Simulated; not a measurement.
# V4O8Rb2, PBE +U: a self-consistent calculation at fixed positions

Program: an electronic-structure code (development build), plane waves with its own PAW datasets. The cell is a known structure type with other elements put in, at an estimated volume. It was generated, and needn't be a real material.

## Input

Lengths are in Å, energies in eV and positions fractional. Keys for the starting density, mixing and convergence are left out.

```yaml
crystal:
  lattice:
    - [0.0, 4.64151715, 4.64151715]
    - [4.64151715, 0.0, 4.64151715]
    - [4.64151715, 4.64151715, 0.0]
  atoms:
    - { symbol: V, position: [0.5, 0.5, 0.5], spin: 2.0 }
    - { symbol: V, position: [0.0, 0.5, 0.5], spin: 2.0 }
    - { symbol: V, position: [0.5, 0.5, 0.0], spin: 2.0 }
    - { symbol: V, position: [0.5, 0.0, 0.5], spin: 2.0 }
    - { symbol: O, position: [0.26147, 0.26147, 0.26147], spin: 0.0 }
    - { symbol: O, position: [0.28441, 0.73853, 0.73853], spin: 0.0 }
    - { symbol: O, position: [0.26147, 0.26147, 0.71559], spin: 0.0 }
    - { symbol: O, position: [0.73853, 0.28441, 0.73853], spin: 0.0 }
    - { symbol: O, position: [0.71559, 0.26147, 0.26147], spin: 0.0 }
    - { symbol: O, position: [0.73853, 0.73853, 0.73853], spin: 0.0 }
    - { symbol: O, position: [0.26147, 0.71559, 0.26147], spin: 0.0 }
    - { symbol: O, position: [0.73853, 0.73853, 0.28441], spin: 0.0 }
    - { symbol: Rb, position: [0.125, 0.125, 0.125], spin: 0.0 }
    - { symbol: Rb, position: [0.875, 0.875, 0.875], spin: 0.0 }
kpoints:
  mp_grid: { grid: [4, 4, 4], shift: [0.0, 0.0, 0.0] }
magnetization:
  spin_polarized: true
scf:
  occupations: { method: fermi_dirac }
hamiltonian:
  pseudopotentials: { kind: paw }
  xc: pbe
  hubbard: { projectors: atomic, sites: [{ species: V, l: d, u_eff: 4.7 }] }
basis:
  ecutwfc: 420
```

## Result

- Free energy: -22707.2079 eV per cell, -1621.9434 eV per atom (its zero depends on the PAW datasets)
- Energy extrapolated to zero smearing: -22707.0863 eV per cell
- Valence electrons: 118
- k-points at the start of the run: 36 (the crystal's symmetry wasn't imposed)
- Spin: collinear
- Total spin moment of the cell: about 6.0 μB

Electrons near each atom are the smooth valence density's integral over a sphere (radii in Å: V 1.40, O 0.95, Rb 1.40). The spheres may overlap, only waves up to 11 Å⁻¹ are summed, and the values aren't ionic charges. The spin moments are the program's own, from other spheres that don't overlap.

| Atom | Electrons | Spin moment, μB |
|---|---|---|
| V 1 | 11.79 | 1.76 |
| V 2 | 11.80 | 1.80 |
| V 3 | 11.79 | 1.76 |
| V 4 | 11.79 | 1.76 |
| O 5 | 5.59 | -0.32 |
| O 6 | 5.61 | -0.22 |
| O 7 | 5.59 | -0.31 |
| O 8 | 5.59 | -0.32 |
| O 9 | 5.61 | -0.22 |
| O 10 | 5.59 | -0.32 |
| O 11 | 5.59 | -0.32 |
| O 12 | 5.59 | -0.31 |
| Rb 13 | 7.92 | -0.08 |
| Rb 14 | 7.92 | -0.08 |

Long-wave Fourier components of the smooth valence density, as its integral over the cell times exp(-iG·r), in electrons:

| h k l | d, Å | Re | Im |
|---|---|---|---|
| 0 0 1 | 5.360 | -16.7 | 0.00 |
| 0 1 0 | 5.360 | -16.7 | 0.00 |
| 1 0 0 | 5.360 | -16.8 | 0.00 |
| 1 1 1 | 5.360 | 16.7 | 0.00 |
| 0 1 1 | 4.641 | -0.03 | 0.00 |
| 1 0 1 | 4.641 | 0.07 | 0.00 |
| 1 1 0 | 4.641 | 0.03 | 0.00 |
| 1 2 1 | 3.282 | -10.3 | 0.00 |
| 2 1 1 | 3.282 | -10.3 | 0.00 |
| 0 1 -1 | 3.282 | 10.4 | 0.00 |
| 1 0 -1 | 3.282 | 10.2 | 0.00 |
| 1 1 2 | 3.282 | -10.4 | 0.00 |
| 1 -1 0 | 3.282 | 10.3 | 0.00 |
| 0 1 2 | 2.799 | -19.7 | 0.00 |

This state isn't known to be the ground state.
